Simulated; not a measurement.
# ReSe6Rb2, PBE: a self-consistent calculation at fixed positions

Program: an electronic-structure code (development build), plane waves with its own PAW datasets. The cell is a known structure type with other elements put in, then strained and with its atoms displaced. It was generated, and needn't be a real material.

## Input

Lengths are in Å, energies in eV and positions fractional. Keys for the starting density, mixing and convergence are left out.

```yaml
crystal:
  lattice:
    - [3.406839, 5.822761, 0.190311]
    - [-3.169179, 5.685547, 0.003595]
    - [0.145494, 0.087236, 5.251761]
  atoms:
    - { symbol: Re, position: [0.99512, 0.013272, 0.010279] }
    - { symbol: Se, position: [0.323575, 0.843805, 0.233393] }
    - { symbol: Se, position: [0.838491, 0.325154, 0.227074] }
    - { symbol: Se, position: [0.835664, 0.835871, 0.239403] }
    - { symbol: Se, position: [0.148657, 0.178117, 0.770136] }
    - { symbol: Se, position: [0.163602, 0.676706, 0.775841] }
    - { symbol: Se, position: [0.680437, 0.164538, 0.777596] }
    - { symbol: Rb, position: [0.325509, 0.335396, 0.311413] }
    - { symbol: Rb, position: [0.656887, 0.660488, 0.701894] }
kpoints:
  mp_grid: { grid: [3, 3, 4], shift: [0.0, 0.5, 0.0] }
magnetization:
  spin_polarized: false
scf:
  occupations: { method: fermi_dirac }
  lower_state_search: "off"
hamiltonian:
  pseudopotentials: { kind: paw }
  xc: pbe
basis:
  ecutwfc: 420
```

## Result

- Free energy: -50213.8640 eV per cell, -5579.3182 eV per atom (its zero depends on the PAW datasets)
- Energy extrapolated to zero smearing: -50213.7566 eV per cell
- Valence electrons: 129
- k-points at the start of the run: 19
- Spin: not polarised

Electrons near each atom are the smooth valence density's integral over a sphere (radii in Å: Re 1.40, Se 1.40, Rb 1.40). The spheres may overlap, only waves up to 11 Å⁻¹ are summed, and the values aren't ionic charges.

| Atom | Electrons |
|---|---|
| Re 1 | 15.10 |
| Se 2 | 15.14 |
| Se 3 | 15.54 |
| Se 4 | 15.20 |
| Se 5 | 15.31 |
| Se 6 | 15.22 |
| Se 7 | 15.19 |
| Rb 8 | 7.54 |
| Rb 9 | 7.55 |

Long-wave Fourier components of the smooth valence density, as its integral over the cell times exp(-iG·r), in electrons:

| h k l | d, Å | Re | Im |
|---|---|---|---|
| 1 0 0 | 5.802 | 23.6 | 0.80 |
| 1 1 0 | 5.748 | 22.5 | -1.93 |
| 0 1 0 | 5.604 | 20.9 | -2.01 |
| 0 0 1 | 5.244 | 18.2 | -0.81 |
| 1 0 1 | 4.022 | 24.8 | 0.74 |
| 1 1 1 | 3.937 | 3.82 | 0.39 |
| 0 1 -1 | 3.891 | 1.37 | 0.60 |
| 1 1 -1 | 3.814 | 25.5 | -1.65 |
| 1 0 -1 | 3.771 | 3.02 | 0.86 |
| 0 1 1 | 3.770 | 25.0 | -4.01 |
| 2 1 0 | 3.369 | -4.34 | 0.45 |
| 1 -1 0 | 3.282 | -4.75 | 3.27 |
| 1 2 0 | 3.253 | -4.82 | -0.68 |
| 2 1 1 | 2.909 | 3.30 | -0.63 |

This state isn't known to be the ground state.
